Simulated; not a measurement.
# La2N2O2P2, a composed functional: a self-consistent calculation at fixed positions

Program: an electronic-structure code (development build), plane waves with its own PAW datasets. The cell is a known structure type with other elements put in, at an estimated volume. It was generated, and needn't be a real material.

## Input

Lengths are in Å, energies in eV and positions fractional. Keys for the starting density, mixing and convergence are left out.

```yaml
crystal:
  lattice:
    - [4.065017, 0.0, 0.0]
    - [0.0, 4.065017, 0.0]
    - [0.0, 0.0, 8.137871]
  atoms:
    - { symbol: La, position: [0.25, 0.25, 0.1531] }
    - { symbol: La, position: [0.75, 0.75, 0.8469] }
    - { symbol: "N", position: [0.75, 0.25, 0.5] }
    - { symbol: "N", position: [0.25, 0.75, 0.5] }
    - { symbol: O, position: [0.75, 0.25, 0.0] }
    - { symbol: O, position: [0.25, 0.75, 0.0] }
    - { symbol: P, position: [0.25, 0.25, 0.626] }
    - { symbol: P, position: [0.75, 0.75, 0.374] }
kpoints:
  mp_grid: { grid: [5, 5, 3], shift: [0.5, 0.5, 0.0] }
magnetization:
  spin_polarized: false
scf:
  occupations: { method: fermi_dirac }
  lower_state_search: "off"
hamiltonian:
  pseudopotentials: { kind: paw }
  xc:
    exchange: { pbe: { weight: 1.0, kappa: 0.614, mu: 0.2289 } }
    correlation: lda
basis:
  ecutwfc: 420
```

## Result

- Free energy: -16112.0554 eV per cell, -2014.0069 eV per atom (its zero depends on the PAW datasets)
- Energy extrapolated to zero smearing: -16112.0060 eV per cell
- Valence electrons: 54
- k-points at the start of the run: 12
- Spin: not polarised

Electrons near each atom are the smooth valence density's integral over a sphere (radii in Å: La 1.40, N 1.02, O 0.95, P 1.39). The spheres may overlap, only waves up to 11 Å⁻¹ are summed, and the values aren't ionic charges.

| Atom | Electrons |
|---|---|
| La 1 | 8.26 |
| La 2 | 8.26 |
| N 3 | 4.51 |
| N 4 | 4.51 |
| O 5 | 5.75 |
| O 6 | 5.75 |
| P 7 | 4.25 |
| P 8 | 4.25 |

Long-wave Fourier components of the smooth valence density, as its integral over the cell times exp(-iG·r), in electrons:

| h k l | d, Å | Re | Im |
|---|---|---|---|
| 0 0 1 | 8.138 | 6.69 | 0.00 |
| 0 0 2 | 4.069 | 14.4 | 0.00 |
| 0 1 1 | 3.637 | -5.18 | 0.00 |
| 0 1 -1 | 3.637 | 5.18 | 0.00 |
| 1 0 1 | 3.637 | -5.18 | 0.00 |
| 1 0 -1 | 3.637 | 5.18 | 0.00 |
| 0 1 2 | 2.876 | -10.2 | 0.00 |
| 0 1 -2 | 2.876 | 10.2 | 0.00 |
| 1 0 2 | 2.876 | -10.2 | 0.00 |
| 1 0 -2 | 2.876 | 10.2 | 0.00 |
| 1 1 0 | 2.874 | 4.70 | 0.00 |
| 1 -1 0 | 2.874 | -4.70 | 0.00 |
| 0 0 3 | 2.713 | -2.18 | 0.00 |
| 1 1 1 | 2.710 | 0.42 | 0.00 |

This state isn't known to be the ground state.
